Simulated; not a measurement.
# O4N4Nb4, PBE: a self-consistent calculation at fixed positions

Program: an electronic-structure code (development build), plane waves with its own PAW datasets. The cell is disordered. It was generated, and needn't be a real material.

## Input

Lengths are in Å, energies in eV and positions fractional. Keys for the starting density, mixing and convergence are left out.

```yaml
crystal:
  lattice:
    - [4.58969, 0.265281, -0.206205]
    - [-0.228119, 5.468987, 0.156793]
    - [-0.258883, -0.559847, 5.14276]
  atoms:
    - { symbol: O, position: [0.931343, 0.037858, 0.368501] }
    - { symbol: O, position: [0.899117, 0.866891, 0.605365] }
    - { symbol: O, position: [0.427354, 0.017607, 0.70373] }
    - { symbol: O, position: [0.633412, 0.399756, 0.327546] }
    - { symbol: "N", position: [0.689261, 0.159592, 0.568701] }
    - { symbol: "N", position: [0.310241, 0.384224, 0.166024] }
    - { symbol: "N", position: [0.557022, 0.949655, 0.121091] }
    - { symbol: "N", position: [0.388785, 0.138815, 0.346359] }
    - { symbol: Nb, position: [0.116387, 0.755754, 0.089697] }
    - { symbol: Nb, position: [0.07556, 0.411699, 0.539863] }
    - { symbol: Nb, position: [0.585979, 0.635835, 0.777535] }
    - { symbol: Nb, position: [0.873023, 0.226603, 0.995795] }
kpoints:
  mp_grid: { grid: [4, 4, 4], shift: [0.0, 0.0, 0.5] }
magnetization:
  spin_polarized: false
scf:
  occupations: { method: fermi_dirac }
  lower_state_search: "off"
hamiltonian:
  pseudopotentials: { kind: paw }
  xc: pbe
basis:
  ecutwfc: 420
```

## Result

- Free energy: -21991.7432 eV per cell, -1832.6453 eV per atom (its zero depends on the PAW datasets)
- Energy extrapolated to zero smearing: -21991.6194 eV per cell
- Valence electrons: 96
- k-points at the start of the run: 32
- Spin: not polarised

Electrons near each atom are the smooth valence density's integral over a sphere (radii in Å: O 0.95, N 1.02, Nb 1.40). The spheres may overlap, only waves up to 11 Å⁻¹ are summed, and the values aren't ionic charges.

| Atom | Electrons |
|---|---|
| O 1 | 5.70 |
| O 2 | 5.56 |
| O 3 | 5.53 |
| O 4 | 5.68 |
| N 5 | 4.84 |
| N 6 | 4.86 |
| N 7 | 4.69 |
| N 8 | 4.76 |
| Nb 9 | 11.31 |
| Nb 10 | 11.49 |
| Nb 11 | 11.40 |
| Nb 12 | 11.46 |

Long-wave Fourier components of the smooth valence density, as its integral over the cell times exp(-iG·r), in electrons:

| h k l | d, Å | Re | Im |
|---|---|---|---|
| 0 1 0 | 5.459 | 2.17 | -7.03 |
| 0 0 1 | 5.138 | -2.21 | -1.21 |
| 1 0 0 | 4.579 | 4.77 | 6.54 |
| 0 1 -1 | 3.893 | 8.19 | 9.79 |
| 0 1 1 | 3.607 | -7.87 | 5.68 |
| 1 0 -1 | 3.601 | 5.53 | 3.24 |
| 1 1 0 | 3.520 | 4.09 | 2.65 |
| 1 -1 0 | 3.496 | -4.81 | 5.11 |
| 1 0 1 | 3.261 | -7.18 | -6.11 |
| 1 1 -1 | 3.091 | -0.80 | 2.27 |
| 1 -1 -1 | 2.928 | -0.33 | -0.67 |
| 1 -1 1 | 2.854 | -10.6 | 2.36 |
| 1 1 1 | 2.747 | 17.0 | -10.6 |
| 0 2 0 | 2.730 | -0.31 | 2.56 |

This state isn't known to be the ground state.
